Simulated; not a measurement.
# Cd2F2O2H2, HSE06: a self-consistent calculation at fixed positions

Program: an electronic-structure code (development build), plane waves with its own PAW datasets. The cell is a known structure type with other elements put in, at an estimated volume, with no exact symmetry. It was generated, and needn't be a real material.

## Input

Lengths are in Å, energies in eV and positions fractional. Keys for the starting density, mixing and convergence are left out.

```yaml
crystal:
  lattice:
    - [1.67204374, 2.90564495, 0.06987284]
    - [-1.64344639, 2.88913516, 0.06006519]
    - [0.02752168, 0.21050637, 9.48075625]
  atoms:
    - { symbol: Cd, position: [0.359811, 0.317227, 0.995771] }
    - { symbol: Cd, position: [0.629543, 0.683128, 0.500752] }
    - { symbol: F, position: [0.336944, 0.340151, 0.337504] }
    - { symbol: F, position: [0.635162, 0.696014, 0.838759] }
    - { symbol: O, position: [0.0273, 0.985093, 0.096134] }
    - { symbol: O, position: [0.0145, 0.033768, 0.603784] }
    - { symbol: H, position: [0.991025, 0.057419, 0.995524] }
    - { symbol: H, position: [0.012907, 0.984001, 0.506301] }
kpoints:
  mp_grid: { grid: [5, 5, 1], shift: [0, 0, 0] }
magnetization:
  spin_polarized: false
scf:
  occupations: { method: fermi_dirac }
hamiltonian:
  pseudopotentials: { kind: paw }
  xc: hse06
basis:
  ecutwfc: 420
```

## Result

The hybrid ran on the mesh above. Its free energy and density were then corrected to a 6×6×2 mesh, by adding the change that a PBE run showed between the two meshes.

- Free energy: -19294.6565 eV per cell, -2411.8321 eV per atom (its zero depends on the PAW datasets)
- Valence electrons: 68
- k-points at the start of the run: 13
- Spin: not polarised

Electrons near each atom are the smooth valence density's integral over a sphere (radii in Å: Cd 1.40, F 0.96, O 0.95, H 0.66). The spheres may overlap, only waves up to 11 Å⁻¹ are summed, and the values aren't ionic charges.

| Atom | Electrons |
|---|---|
| Cd 1 | 18.93 |
| Cd 2 | 18.95 |
| F 3 | 6.66 |
| F 4 | 6.68 |
| O 5 | 5.88 |
| O 6 | 5.91 |
| H 7 | 1.15 |
| H 8 | 1.22 |

Long-wave Fourier components of the smooth valence density, as its integral over the cell times exp(-iG·r), in electrons:

| h k l | d, Å | Re | Im |
|---|---|---|---|
| 0 0 1 | 9.473 | 0.22 | 0.85 |
| 0 0 2 | 4.737 | 32.1 | 1.89 |
| 0 0 3 | 3.158 | 0.63 | 1.36 |
| 1 1 0 | 2.895 | -6.31 | -2.03 |
| 1 0 0 | 2.889 | -14.0 | -2.31 |
| 0 1 0 | 2.865 | -5.73 | -0.10 |
| 1 1 1 | 2.804 | 7.66 | 18.7 |
| 1 0 1 | 2.785 | -6.87 | -15.6 |
| 0 1 1 | 2.756 | -6.33 | -16.5 |
| 1 0 -1 | 2.743 | 7.40 | -14.1 |
| 1 1 -1 | 2.735 | -8.83 | 19.0 |
| 0 1 -1 | 2.729 | 7.62 | -18.2 |
| 1 1 2 | 2.521 | -6.56 | -12.7 |
| 1 0 2 | 2.497 | -9.60 | -13.5 |

This state isn't known to be the ground state.
